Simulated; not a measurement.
# NiFeCl8Ir4, r2SCAN +U: a self-consistent calculation at fixed positions

Program: an electronic-structure code (development build), plane waves with its own PAW datasets. The cell is a crystal's, with a point defect. It was generated, and needn't be a real material.

## Input

Lengths are in Å, energies in eV and positions fractional. Keys for the starting density, mixing and convergence are left out.

```yaml
crystal:
  lattice:
    - [0.049835, 5.325346, 5.418028]
    - [5.42905, -0.010347, 5.47821]
    - [5.360581, 5.317058, 0.058123]
  atoms:
    - { symbol: Ni, position: [0.00941, 0.012026, 0.998385] }
    - { symbol: Fe, position: [0.308895, 0.202481, 0.242387] }
    - { symbol: Cl, position: [0.399207, 0.340143, 0.411013] }
    - { symbol: Cl, position: [0.402895, 0.863316, 0.855487] }
    - { symbol: Cl, position: [0.335698, 0.396832, 0.872879] }
    - { symbol: Cl, position: [0.926784, 0.366286, 0.829209] }
    - { symbol: Cl, position: [0.881954, 0.431286, 0.347071] }
    - { symbol: Cl, position: [0.835261, 0.847812, 0.939716] }
    - { symbol: Cl, position: [0.359545, 0.851076, 0.375501] }
    - { symbol: Cl, position: [0.851393, 0.877788, 0.379947] }
    - { symbol: Ir, position: [0.581874, 0.657824, 0.606385] }
    - { symbol: Ir, position: [0.11666, 0.627102, 0.602096] }
    - { symbol: Ir, position: [0.618336, 0.586482, 0.190702] }
    - { symbol: Ir, position: [0.62739, 0.115542, 0.633227] }
kpoints:
  mp_grid: { grid: [3, 3, 3], shift: [0.5, 0.5, 0.0] }
magnetization:
  spin_polarized: false
scf:
  occupations: { method: fermi_dirac }
  lower_state_search: "off"
hamiltonian:
  pseudopotentials: { kind: paw }
  xc: r2scan
  hubbard:
    projectors: all-electron-ortho-atomic
    sites:
      - { species: Fe, l: d, u_eff: 3.01 }
      - { species: Ni, l: d, u_eff: 5.49 }
total_charge: 1
basis:
  ecutwfc: 500
```

## Result

- Free energy: -66789.3059 eV per cell, -4770.6647 eV per atom (its zero depends on the PAW datasets)
- Energy extrapolated to zero smearing: -66789.0336 eV per cell
- Valence electrons: 157
- k-points at the start of the run: 14
- Spin: not polarised

Electrons near each atom are the smooth valence density's integral over a sphere (radii in Å: Ni 1.38, Fe 1.40, Cl 1.28, Ir 1.40). The spheres may overlap, only waves up to 11 Å⁻¹ are summed, and the values aren't ionic charges.

| Atom | Electrons |
|---|---|
| Ni 1 | 17.34 |
| Fe 2 | 15.11 |
| Cl 3 | 6.26 |
| Cl 4 | 6.18 |
| Cl 5 | 6.18 |
| Cl 6 | 6.20 |
| Cl 7 | 6.25 |
| Cl 8 | 6.12 |
| Cl 9 | 6.36 |
| Cl 10 | 6.17 |
| Ir 11 | 15.55 |
| Ir 12 | 15.56 |
| Ir 13 | 15.67 |
| Ir 14 | 15.50 |

Eigenvalues of the Hubbard occupation matrices (for one spin):

- Ni 1 3d: 0.64 0.95 0.96 0.97 0.98
- Fe 2 3d: 0.10 0.31 0.96 0.98 0.99

Long-wave Fourier components of the smooth valence density, as its integral over the cell times exp(-iG·r), in electrons:

| h k l | d, Å | Re | Im |
|---|---|---|---|
| 0 1 0 | 6.255 | -1.33 | 8.43 |
| 1 1 1 | 6.239 | -5.90 | -7.95 |
| 1 0 0 | 6.164 | -11.6 | 3.50 |
| 0 0 1 | 6.151 | -11.2 | 1.13 |
| 1 1 0 | 5.418 | -1.05 | -0.42 |
| 0 1 1 | 5.369 | 8.89 | -5.72 |
| 1 0 1 | 5.326 | 14.9 | 3.25 |
| 1 2 1 | 3.856 | 26.3 | -1.41 |
| 0 1 -1 | 3.799 | 27.3 | -9.64 |
| 2 1 1 | 3.798 | 27.6 | -12.0 |
| 1 -1 0 | 3.788 | 23.3 | -1.57 |
| 1 1 2 | 3.775 | 29.3 | 9.70 |
| 1 0 -1 | 3.772 | 26.2 | -6.63 |
| 1 2 0 | 3.280 | 25.0 | 27.2 |

This state isn't known to be the ground state.
